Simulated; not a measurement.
# Bi2Na6, r2SCAN: a self-consistent calculation at fixed positions

Program: an electronic-structure code (development build), plane waves with its own PAW datasets. The cell is a known structure type with other elements put in, at an estimated volume, with no exact symmetry. It was generated, and needn't be a real material.

## Input

Lengths are in Å, energies in eV and positions fractional. Keys for the starting density, mixing and convergence are left out.

```yaml
crystal:
  lattice:
    - [5.37586291, -0.09599077, -0.06413097]
    - [-2.77106222, 4.80364329, 0.00646907]
    - [-0.11365363, -0.05238045, 9.95427156]
  atoms:
    - { symbol: Bi, position: [0.335757, 0.626094, 0.243358] }
    - { symbol: Bi, position: [0.704339, 0.358721, 0.758142] }
    - { symbol: Na, position: [0.002884, 0.020449, 0.276722] }
    - { symbol: Na, position: [0.018178, 0.018752, 0.725828] }
    - { symbol: Na, position: [0.296874, 0.659648, 0.585686] }
    - { symbol: Na, position: [0.661433, 0.347498, 0.100885] }
    - { symbol: Na, position: [0.375979, 0.682272, 0.929763] }
    - { symbol: Na, position: [0.690325, 0.369429, 0.431474] }
kpoints:
  mp_grid: { grid: [4, 4, 2], shift: [0.0, 0.5, 0.5] }
magnetization:
  spin_polarized: false
scf:
  occupations: { method: fermi_dirac, width: 0.0535 }
  lower_state_search: "off"
hamiltonian:
  pseudopotentials: { kind: paw }
  xc: r2scan
basis:
  ecutwfc: 500
```

## Result

- Free energy: -33757.5596 eV per cell, -4219.6950 eV per atom (its zero depends on the PAW datasets)
- Energy extrapolated to zero smearing: -33757.5596 eV per cell
- Valence electrons: 84
- k-points at the start of the run: 16
- Spin: not polarised

Electrons near each atom are the smooth valence density's integral over a sphere (radii in Å: Bi 1.40, Na 1.40). The spheres may overlap, only waves up to 11 Å⁻¹ are summed, and the values aren't ionic charges.

| Atom | Electrons |
|---|---|
| Bi 1 | 12.96 |
| Bi 2 | 12.93 |
| Na 3 | 8.29 |
| Na 4 | 8.27 |
| Na 5 | 8.22 |
| Na 6 | 8.22 |
| Na 7 | 8.21 |
| Na 8 | 8.22 |

Long-wave Fourier components of the smooth valence density, as the integral over the cell of the density times exp(-iG·r), in electrons:

| h k l | d, Å | Re | Im |
|---|---|---|---|
| 0 0 1 | 9.952 | -1.91 | -0.57 |
| 0 0 2 | 4.976 | -22.5 | -1.91 |
| 0 1 0 | 4.753 | -17.2 | -1.06 |
| 1 -1 0 | 4.750 | -8.12 | 1.59 |
| 1 0 0 | 4.607 | -8.34 | 1.05 |
| 1 -1 -1 | 4.312 | -7.88 | 5.78 |
| 0 1 -1 | 4.308 | -5.22 | -1.14 |
| 0 1 1 | 4.270 | 2.82 | 3.08 |
| 1 -1 1 | 4.261 | 7.02 | -1.97 |
| 1 0 -1 | 4.223 | -0.04 | -2.09 |
| 1 0 1 | 4.141 | -12.3 | 2.97 |
| 1 -1 -2 | 3.462 | -11.9 | -3.75 |
| 0 1 -2 | 3.457 | -9.05 | 2.53 |
| 1 0 -2 | 3.425 | -9.90 | -0.16 |

This state isn't known to be the ground state.
